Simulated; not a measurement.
# Cl10Sb2, PBEsol: a self-consistent calculation at fixed positions

Program: an electronic-structure code (development build), plane waves with its own PAW datasets. The cell is strained, with displaced atoms. It was generated, and needn't be a real material.

## Input

Lengths are in Å, energies in eV and positions fractional. Keys for the starting density, mixing and convergence are left out.

```yaml
crystal:
  lattice:
    - [3.716659, 6.597176, 0.095867]
    - [-3.802634, 6.646813, 0.126958]
    - [-0.033249, 0.13758, 8.186621]
  atoms:
    - { symbol: Cl, position: [0.326974, 0.330655, 0.541862] }
    - { symbol: Cl, position: [0.65145, 0.683096, 0.039665] }
    - { symbol: Cl, position: [0.339062, 0.328797, 0.953054] }
    - { symbol: Cl, position: [0.655234, 0.669637, 0.45571] }
    - { symbol: Sb, position: [0.323879, 0.337865, 0.243665] }
    - { symbol: Sb, position: [0.669176, 0.661529, 0.758479] }
    - { symbol: Cl, position: [0.158811, 0.161274, 0.251244] }
    - { symbol: Cl, position: [0.848157, 0.315061, 0.74296] }
    - { symbol: Cl, position: [0.679864, 0.162178, 0.247456] }
    - { symbol: Cl, position: [0.82834, 0.849723, 0.751559] }
    - { symbol: Cl, position: [0.162913, 0.675534, 0.241041] }
    - { symbol: Cl, position: [0.312168, 0.838354, 0.747692] }
kpoints:
  mp_grid: { grid: [3, 3, 3], shift: [0.5, 0.5, 0.5] }
magnetization:
  spin_polarized: false
scf:
  occupations: { method: fermi_dirac }
  lower_state_search: "off"
hamiltonian:
  pseudopotentials: { kind: paw }
  xc: pbesol
basis:
  ecutwfc: 420
```

## Result

- Free energy: -23431.3804 eV per cell, -1952.6150 eV per atom (its zero depends on the PAW datasets)
- Energy extrapolated to zero smearing: -23431.3801 eV per cell
- Valence electrons: 100
- k-points at the start of the run: 14
- Spin: not polarised

Electrons near each atom are the smooth valence density's integral over a sphere (radii in Å: Cl 1.28, Sb 1.40). The spheres may overlap, only waves up to 11 Å⁻¹ are summed, and the values aren't ionic charges.

| Atom | Electrons |
|---|---|
| Cl 1 | 6.15 |
| Cl 2 | 6.20 |
| Cl 3 | 6.17 |
| Cl 4 | 6.14 |
| Sb 5 | 13.34 |
| Sb 6 | 13.27 |
| Cl 7 | 6.20 |
| Cl 8 | 6.18 |
| Cl 9 | 6.18 |
| Cl 10 | 6.18 |
| Cl 11 | 6.23 |
| Cl 12 | 6.18 |

Long-wave Fourier components of the smooth valence density, as the integral over the cell of the density times exp(-iG·r), in electrons:

| h k l | d, Å | Re | Im |
|---|---|---|---|
| 0 0 1 | 8.183 | 1.27 | 0.21 |
| 1 1 0 | 6.619 | -17.3 | -0.48 |
| 0 1 0 | 6.574 | -16.9 | -0.23 |
| 1 0 0 | 6.502 | -17.2 | -0.92 |
| 1 1 1 | 5.233 | 23.5 | 1.23 |
| 0 1 1 | 5.185 | -23.7 | 1.23 |
| 1 0 1 | 5.115 | -25.3 | -0.06 |
| 0 1 -1 | 5.067 | 23.3 | 0.34 |
| 1 0 -1 | 5.067 | 23.4 | 0.22 |
| 1 1 -1 | 5.064 | -24.1 | 0.43 |
| 0 0 2 | 4.091 | -32.6 | -0.23 |
| 1 2 0 | 3.827 | 29.4 | 0.85 |
| 2 1 0 | 3.784 | 29.1 | 0.92 |
| 1 -1 0 | 3.759 | 28.9 | 2.50 |

This state isn't known to be the ground state.
